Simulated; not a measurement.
# C2B4Li4, PBE: a self-consistent calculation at fixed positions

Program: an electronic-structure code (development build), plane waves with its own PAW datasets. The cell is strained, with displaced atoms. It was generated, and needn't be a real material.

## Input

Lengths are in Å, energies in eV and positions fractional. Keys for the starting density, mixing and convergence are left out.

```yaml
crystal:
  lattice:
    - [4.019953, 0.001187, 0.134034]
    - [0.001187, 4.246188, 0.059245]
    - [0.230104, 0.101709, 7.120544]
  atoms:
    - { symbol: C, position: [0.006994, 0.519685, 0.214799] }
    - { symbol: C, position: [0.506168, 0.019602, 0.794701] }
    - { symbol: B, position: [0.253525, 0.501276, 0.035725] }
    - { symbol: B, position: [0.502426, 0.754213, 0.951375] }
    - { symbol: B, position: [0.776078, 0.496573, 0.052822] }
    - { symbol: B, position: [0.506986, 0.243849, 0.953115] }
    - { symbol: Li, position: [0.01031, 0.004701, 0.50628] }
    - { symbol: Li, position: [0.50916, 0.494439, 0.500207] }
    - { symbol: Li, position: [0.494854, 0.987051, 0.20499] }
    - { symbol: Li, position: [0.993906, 0.538553, 0.79978] }
kpoints:
  mp_grid: { grid: [5, 4, 3], shift: [0.0, 0.0, 0.5] }
magnetization:
  spin_polarized: false
scf:
  occupations: { method: fermi_dirac }
  lower_state_search: "off"
hamiltonian:
  pseudopotentials: { kind: paw }
  xc: pbe
basis:
  ecutwfc: 420
```

## Result

- Free energy: -1939.2077 eV per cell, -193.9208 eV per atom (its zero depends on the PAW datasets)
- Energy extrapolated to zero smearing: -1939.1753 eV per cell
- Valence electrons: 32
- k-points at the start of the run: 31
- Spin: not polarised

Electrons near each atom are the smooth valence density's integral over a sphere (radii in Å: C 1.06, B 1.15, Li 1.40). The spheres may overlap, only waves up to 11 Å⁻¹ are summed, and the values aren't ionic charges.

| Atom | Electrons |
|---|---|
| C 1 | 3.83 |
| C 2 | 3.88 |
| B 3 | 3.79 |
| B 4 | 3.59 |
| B 5 | 3.53 |
| B 6 | 3.64 |
| Li 7 | 2.44 |
| Li 8 | 2.39 |
| Li 9 | 2.90 |
| Li 10 | 3.11 |

Long-wave Fourier components of the smooth valence density, as its integral over the cell times exp(-iG·r), in electrons:

| h k l | d, Å | Re | Im |
|---|---|---|---|
| 0 0 1 | 7.107 | 8.29 | 0.13 |
| 0 1 0 | 4.245 | -3.89 | 0.53 |
| 1 0 0 | 4.013 | -3.60 | 0.07 |
| 0 1 1 | 3.690 | -2.97 | 3.11 |
| 0 1 -1 | 3.600 | -3.61 | -2.44 |
| 1 0 1 | 3.597 | -3.48 | -2.62 |
| 0 0 2 | 3.553 | 1.63 | 0.45 |
| 1 0 -1 | 3.401 | -2.86 | 2.46 |
| 1 -1 0 | 2.917 | -4.90 | -0.96 |
| 1 1 0 | 2.915 | -4.70 | 0.77 |
| 0 1 2 | 2.763 | -2.02 | 0.34 |
| 1 1 1 | 2.763 | -6.21 | 0.65 |
| 1 0 2 | 2.752 | -1.93 | -1.52 |
| 1 -1 1 | 2.726 | -5.26 | 0.29 |

This state isn't known to be the ground state.
